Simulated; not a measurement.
# Mn3O3, PBE with spin-orbit coupling: a self-consistent calculation at fixed positions

Program: an electronic-structure code (development build), plane waves with its own PAW datasets. The cell is a known structure type with other elements put in, at an estimated volume. It was generated, and needn't be a real material.

## Input

Lengths are in Å, energies in eV and positions fractional. Keys for the starting density, mixing and convergence are left out.

```yaml
crystal:
  lattice:
    - [4.037027, 0.0, 0.0]
    - [0.0, 4.037027, 0.0]
    - [0.0, 0.0, 4.037027]
  atoms:
    - { symbol: Mn, position: [0.0, 0.5, 0.5], spin: 4.5, spin_axis: [0.0, 0.0, 1.0] }
    - { symbol: Mn, position: [0.5, 0.0, 0.5], spin: -4.5, spin_axis: [0.0, 0.0, 1.0] }
    - { symbol: Mn, position: [0.5, 0.5, 0.0], spin: 4.5, spin_axis: [0.0, 0.0, 1.0] }
    - { symbol: O, position: [0.5, 0.0, 0.0] }
    - { symbol: O, position: [0.0, 0.5, 0.0] }
    - { symbol: O, position: [0.0, 0.0, 0.5] }
kpoints:
  mp_grid: { grid: [5, 5, 5], shift: [0.5, 0.5, 0.5] }
magnetization:
  noncollinear: true
  spin_orbit: true
scf:
  occupations: { method: fermi_dirac, width: 0.0462 }
hamiltonian:
  pseudopotentials: { kind: paw_fr }
  xc: pbe
basis:
  ecutwfc: 420
```

## Result

- Free energy: -13399.3274 eV per cell, -2233.2212 eV per atom (its zero depends on the PAW datasets)
- Energy extrapolated to zero smearing: -13399.3174 eV per cell
- Valence electrons: 63
- k-points at the start of the run: 27
- Spin: spinor wavefunctions
- Total spin moment of the cell: about (0.0, 0.0, 3.4) μB

Electrons near each atom are the smooth valence density's integral over a sphere (radii in Å: Mn 1.40, O 0.95). The spheres may overlap, only waves up to 11 Å⁻¹ are summed, and the values aren't ionic charges. The spin moments are the program's own, under a smooth weight round each atom that overlaps its neighbours', so an atom can show some of a neighbour's spin and they needn't add up to the total.

| Atom | Electrons | Spin moment (x, y, z), μB |
|---|---|---|
| Mn 1 | 14.69 | 0.00, 0.00, 3.10 |
| Mn 2 | 14.68 | 0.00, 0.00, -3.15 |
| Mn 3 | 14.69 | 0.00, 0.00, 3.10 |
| O 4 | 5.69 | 0.00, 0.00, 0.00 |
| O 5 | 5.68 | 0.00, 0.00, 0.52 |
| O 6 | 5.69 | 0.00, 0.00, 0.00 |

Long-wave Fourier components of the smooth valence density, as its integral over the cell times exp(-iG·r), in electrons:

| h k l | d, Å | Re | Im |
|---|---|---|---|
| 0 0 1 | 4.037 | -6.75 | 0.00 |
| 0 1 0 | 4.037 | -6.76 | 0.00 |
| 1 0 0 | 4.037 | -6.75 | 0.00 |
| 0 1 1 | 2.855 | -14.1 | 0.00 |
| 0 1 -1 | 2.855 | -14.1 | 0.00 |
| 1 0 1 | 2.855 | -14.1 | 0.00 |
| 1 0 -1 | 2.855 | -14.1 | 0.00 |
| 1 1 0 | 2.855 | -14.1 | 0.00 |
| 1 -1 0 | 2.855 | -14.1 | 0.00 |
| 1 1 1 | 2.331 | 15.1 | 0.00 |
| 1 1 -1 | 2.331 | 15.1 | 0.00 |
| 1 -1 1 | 2.331 | 15.1 | 0.00 |
| 1 -1 -1 | 2.331 | 15.1 | 0.00 |
| 0 0 2 | 2.018 | 31.9 | 0.00 |

A later search on this cell and these settings reached a state 10 meV per atom lower, so the state above isn't the ground state.
